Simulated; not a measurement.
# Ca2Mn2Bi4, a composed functional: a self-consistent calculation at fixed positions

Program: an electronic-structure code (development build), plane waves with its own PAW datasets. The cell is strained, with displaced atoms. It was generated, and needn't be a real material.

## Input

Lengths are in Å, energies in eV and positions fractional. Keys for the starting density, mixing and convergence are left out.

```yaml
crystal:
  lattice:
    - [4.418748, -0.041693, 0.019306]
    - [-0.041693, 4.40058, 0.039248]
    - [0.047536, 0.096636, 11.266055]
  atoms:
    - { symbol: Ca, position: [0.987467, 0.504956, 0.717647] }
    - { symbol: Ca, position: [0.516692, 0.992684, 0.280093] }
    - { symbol: Mn, position: [0.01451, 0.999265, 0.006039] }
    - { symbol: Mn, position: [0.500832, 0.504547, 0.995994] }
    - { symbol: Bi, position: [0.995953, 0.013071, 0.498724] }
    - { symbol: Bi, position: [0.49678, 0.514656, 0.496237] }
    - { symbol: Bi, position: [0.000484, 0.491811, 0.161758] }
    - { symbol: Bi, position: [0.504307, 0.007124, 0.841499] }
kpoints:
  mp_grid: { grid: [4, 4, 2], shift: [0.5, 0.0, 0.5] }
magnetization:
  spin_polarized: false
scf:
  occupations: { method: fermi_dirac }
  lower_state_search: "off"
hamiltonian:
  pseudopotentials: { kind: paw }
  xc: { exchange: slater, correlation: lda }
basis:
  ecutwfc: 420
```

## Result

- Free energy: -59570.3646 eV per cell, -7446.2956 eV per atom (its zero depends on the PAW datasets)
- Energy extrapolated to zero smearing: -59570.1658 eV per cell
- Valence electrons: 110
- k-points at the start of the run: 16
- Spin: not polarised

Electrons near each atom are the smooth valence density's integral over a sphere (radii in Å: Ca 1.40, Mn 1.40, Bi 1.40). The spheres may overlap, only waves up to 11 Å⁻¹ are summed, and the values aren't ionic charges.

| Atom | Electrons |
|---|---|
| Ca 1 | 8.41 |
| Ca 2 | 8.43 |
| Mn 3 | 14.12 |
| Mn 4 | 14.12 |
| Bi 5 | 12.97 |
| Bi 6 | 12.97 |
| Bi 7 | 12.95 |
| Bi 8 | 12.95 |

Long-wave Fourier components of the smooth valence density, as its integral over the cell times exp(-iG·r), in electrons:

| h k l | d, Å | Re | Im |
|---|---|---|---|
| 0 0 1 | 11.264 | 12.2 | -0.82 |
| 0 0 2 | 5.632 | 25.8 | 0.43 |
| 1 0 0 | 4.418 | -0.04 | 0.59 |
| 0 1 0 | 4.399 | 0.02 | 0.04 |
| 1 0 1 | 4.125 | -0.46 | -5.85 |
| 0 1 1 | 4.123 | 0.32 | 3.01 |
| 1 0 -1 | 4.101 | -0.20 | 3.39 |
| 0 1 -1 | 4.074 | 0.21 | -3.65 |
| 0 0 3 | 3.755 | -7.99 | -0.60 |
| 0 1 2 | 3.497 | 0.14 | 20.0 |
| 1 0 2 | 3.491 | -0.72 | -25.1 |
| 1 0 -2 | 3.461 | 0.04 | 20.8 |
| 0 1 -2 | 3.438 | 0.39 | -18.9 |
| 1 -1 0 | 3.147 | 9.78 | 1.61 |

This state isn't known to be the ground state.
